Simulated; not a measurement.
# Y4Ta4Ba8O24, a composed functional: a self-consistent calculation at fixed positions

Program: an electronic-structure code (development build), plane waves with its own PAW datasets. The cell is a slab in vacuum. It was generated, and needn't be a real material.

## Input

Lengths are in Å, energies in eV and positions fractional. Keys for the starting density, mixing and convergence are left out.

```yaml
crystal:
  lattice:
    - [5.951673, 0.0, 0.0]
    - [3.030484, 5.118151, 0.0]
    - [0.0, 0.0, 35.31292417]
  atoms:
    - { symbol: "Y", position: [0.043693, 0.038544, 0.24070507] }
    - { symbol: "Y", position: [0.381885, 0.37334, 0.37714825] }
    - { symbol: "Y", position: [0.730998, 0.701004, 0.51795999] }
    - { symbol: "Y", position: [0.050189, 0.048304, 0.65316555] }
    - { symbol: Ta, position: [0.716072, 0.701198, 0.31025878] }
    - { symbol: Ta, position: [0.057396, 0.035492, 0.44771162] }
    - { symbol: Ta, position: [0.386292, 0.372763, 0.58561043] }
    - { symbol: Ta, position: [0.72887, 0.704516, 0.72301602] }
    - { symbol: Ba, position: [0.375112, 0.370889, 0.27425509] }
    - { symbol: Ba, position: [0.704718, 0.713691, 0.41327546] }
    - { symbol: Ba, position: [0.054079, 0.041421, 0.55134172] }
    - { symbol: Ba, position: [0.389297, 0.380109, 0.68984898] }
    - { symbol: Ba, position: [0.049301, 0.045269, 0.34362808] }
    - { symbol: Ba, position: [0.393758, 0.374866, 0.48167693] }
    - { symbol: Ba, position: [0.724639, 0.708005, 0.6199695] }
    - { symbol: Ba, position: [0.06376, 0.045583, 0.75929493] }
    - { symbol: O, position: [0.866741, 0.398453, 0.27612602] }
    - { symbol: O, position: [0.211789, 0.721059, 0.41486953] }
    - { symbol: O, position: [0.544431, 0.059564, 0.55319691] }
    - { symbol: O, position: [0.884224, 0.390852, 0.69060581] }
    - { symbol: O, position: [0.396399, 0.860815, 0.27669882] }
    - { symbol: O, position: [0.733274, 0.200351, 0.41462085] }
    - { symbol: O, position: [0.066766, 0.539476, 0.55319028] }
    - { symbol: O, position: [0.407836, 0.874502, 0.69095563] }
    - { symbol: O, position: [0.557063, 0.024232, 0.34210282] }
    - { symbol: O, position: [0.891892, 0.370627, 0.48016328] }
    - { symbol: O, position: [0.231833, 0.693834, 0.6208258] }
    - { symbol: O, position: [0.577502, 0.029289, 0.75873373] }
    - { symbol: O, position: [0.038043, 0.543846, 0.34236311] }
    - { symbol: O, position: [0.369857, 0.887719, 0.48020887] }
    - { symbol: O, position: [0.717253, 0.21328, 0.61912314] }
    - { symbol: O, position: [0.052436, 0.553149, 0.75717614] }
    - { symbol: O, position: [0.554372, 0.549236, 0.34157478] }
    - { symbol: O, position: [0.895286, 0.876018, 0.48044843] }
    - { symbol: O, position: [0.229586, 0.222957, 0.61940333] }
    - { symbol: O, position: [0.571214, 0.541315, 0.75682632] }
    - { symbol: O, position: [0.873917, 0.867432, 0.27644517] }
    - { symbol: O, position: [0.21452, 0.202176, 0.41497729] }
    - { symbol: O, position: [0.559196, 0.535071, 0.55344559] }
    - { symbol: O, position: [0.894756, 0.86437, 0.68916261] }
kpoints:
  mp_grid: { grid: [4, 4, 1], shift: [0.5, 0.5, 0.0] }
magnetization:
  spin_polarized: false
scf:
  occupations: { method: fermi_dirac }
  lower_state_search: "off"
hamiltonian:
  pseudopotentials: { kind: paw }
  xc: { exchange: r2scan, correlation: pbesol }
efield:
  axis: 3
  dipole_correction: true
  amplitude: -0.16
basis:
  ecutwfc: 500
```

## Result

- Free energy: -116834.0308 eV per cell, -2920.8508 eV per atom (its zero depends on the PAW datasets)
- Energy extrapolated to zero smearing: -116833.8787 eV per cell
- Valence electrons: 320
- k-points at the start of the run: 8
- Spin: not polarised

Electrons near each atom are the smooth valence density's integral over a sphere (radii in Å: Y 1.40, Ta 1.40, Ba 1.40, O 0.95). The spheres may overlap, only waves up to 11 Å⁻¹ are summed, and the values aren't ionic charges.

| Atom | Electrons |
|---|---|
| Y 1 | 8.87 |
| Y 2 | 9.25 |
| Y 3 | 9.29 |
| Y 4 | 9.34 |
| Ta 5 | 11.78 |
| Ta 6 | 11.68 |
| Ta 7 | 11.64 |
| Ta 8 | 11.59 |
| Ba 9 | 7.34 |
| Ba 10 | 7.35 |
| Ba 11 | 7.35 |
| Ba 12 | 7.35 |
| Ba 13 | 7.36 |
| Ba 14 | 7.35 |
| Ba 15 | 7.36 |
| Ba 16 | 7.29 |
| O 17 | 5.78 |
| O 18 | 5.79 |
| O 19 | 5.80 |
| O 20 | 5.80 |
| O 21 | 5.76 |
| O 22 | 5.78 |
| O 23 | 5.81 |
| O 24 | 5.77 |
| O 25 | 5.80 |
| O 26 | 5.78 |
| O 27 | 5.78 |
| O 28 | 5.53 |
| O 29 | 5.80 |
| O 30 | 5.79 |
| O 31 | 5.79 |
| O 32 | 5.56 |
| O 33 | 5.81 |
| O 34 | 5.78 |
| O 35 | 5.80 |
| O 36 | 5.58 |
| O 37 | 5.76 |
| O 38 | 5.78 |
| O 39 | 5.78 |
| O 40 | 5.77 |

Long-wave Fourier components of the smooth valence density, as the integral over the cell of the density times exp(-iG·r), in electrons:

| h k l | d, Å | Re | Im |
|---|---|---|---|
| 0 0 1 | 35.313 | -181 | 8.41 |
| 0 0 2 | 17.657 | -29.9 | 2.52 |
| 0 0 3 | 11.771 | 54.0 | -7.33 |
| 0 0 4 | 8.828 | 26.9 | -6.58 |
| 0 0 5 | 7.063 | -24.4 | 6.72 |
| 0 0 6 | 5.886 | -26.6 | 13.0 |
| 1 1 0 | 5.169 | -3.47 | -8.54 |
| 1 0 0 | 5.121 | 6.33 | 8.33 |
| 0 1 0 | 5.118 | 3.02 | 8.21 |
| 1 1 1 | 5.114 | -3.27 | -5.81 |
| 1 1 -1 | 5.114 | 2.92 | 4.73 |
| 1 0 1 | 5.068 | -3.33 | -2.02 |
| 1 0 -1 | 5.068 | 2.89 | 4.30 |
| 0 1 1 | 5.065 | -0.83 | -4.06 |

This state isn't known to be the ground state.
